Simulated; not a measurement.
# Ni2O2, PBE: a self-consistent calculation at fixed positions

Program: an electronic-structure code (development build), plane waves with its own PAW datasets. The cell is a known structure type with other elements put in, at an estimated volume. It was generated, and needn't be a real material.

## Input

Lengths are in Å, energies in eV and positions fractional. Keys for the starting density, mixing and convergence are left out.

```yaml
crystal:
  lattice:
    - [4.11652938, 2.05826469, 2.05826469]
    - [2.05826469, 4.11652938, 2.05826469]
    - [2.05826469, 2.05826469, 4.11652938]
  atoms:
    - { symbol: Ni, position: [0.0, 0.0, 0.0], spin: 2.0 }
    - { symbol: Ni, position: [0.5, 0.5, 0.5], spin: 2.0 }
    - { symbol: O, position: [0.25, 0.25, 0.25] }
    - { symbol: O, position: [0.75, 0.75, 0.75] }
kpoints:
  mp_grid: { grid: [7, 7, 7], shift: [0.5, 0.5, 0.5] }
magnetization:
  spin_polarized: true
scf:
  occupations: { method: fermi_dirac }
hamiltonian:
  pseudopotentials: { kind: paw }
  xc: pbe
basis:
  ecutwfc: 420
```

## Result

- Free energy: -12811.8116 eV per cell, -3202.9529 eV per atom (its zero depends on the PAW datasets)
- Energy extrapolated to zero smearing: -12811.8104 eV per cell
- Valence electrons: 48
- k-points at the start of the run: 172 (the crystal's symmetry wasn't imposed)
- Spin: collinear
- Total spin moment of the cell: about 0.0 μB

Electrons near each atom are the smooth valence density's integral over a sphere (radii in Å: Ni 1.38, O 0.95). The spheres may overlap, only waves up to 11 Å⁻¹ are summed, and the values aren't ionic charges. The spin moments are the program's own, from other spheres that don't overlap.

| Atom | Electrons | Spin moment, μB |
|---|---|---|
| Ni 1 | 17.86 | 1.34 |
| Ni 2 | 17.86 | -1.34 |
| O 3 | 5.68 | 0.00 |
| O 4 | 5.68 | 0.00 |

Long-wave Fourier components of the smooth valence density, as its integral over the cell times exp(-iG·r), in electrons:

| h k l | d, Å | Re | Im |
|---|---|---|---|
| 0 1 1 | 2.377 | 16.4 | 0.00 |
| 1 0 1 | 2.377 | 16.4 | 0.00 |
| 1 1 0 | 2.377 | 16.4 | 0.00 |
| 2 2 2 | 2.377 | 16.5 | 0.00 |
| 1 1 2 | 2.058 | 27.7 | 0.00 |
| 1 2 1 | 2.058 | 27.7 | 0.00 |
| 2 1 1 | 2.058 | 27.7 | 0.00 |
| 0 1 -1 | 1.455 | 18.5 | 0.00 |
| 1 0 -1 | 1.455 | 18.5 | 0.00 |
| 1 -1 0 | 1.455 | 18.5 | 0.00 |
| 2 3 3 | 1.455 | 18.5 | 0.00 |
| 3 2 3 | 1.455 | 18.5 | 0.00 |
| 3 3 2 | 1.455 | 18.5 | 0.00 |
| 0 0 2 | 1.241 | 9.80 | 0.00 |

This state isn't known to be the ground state.
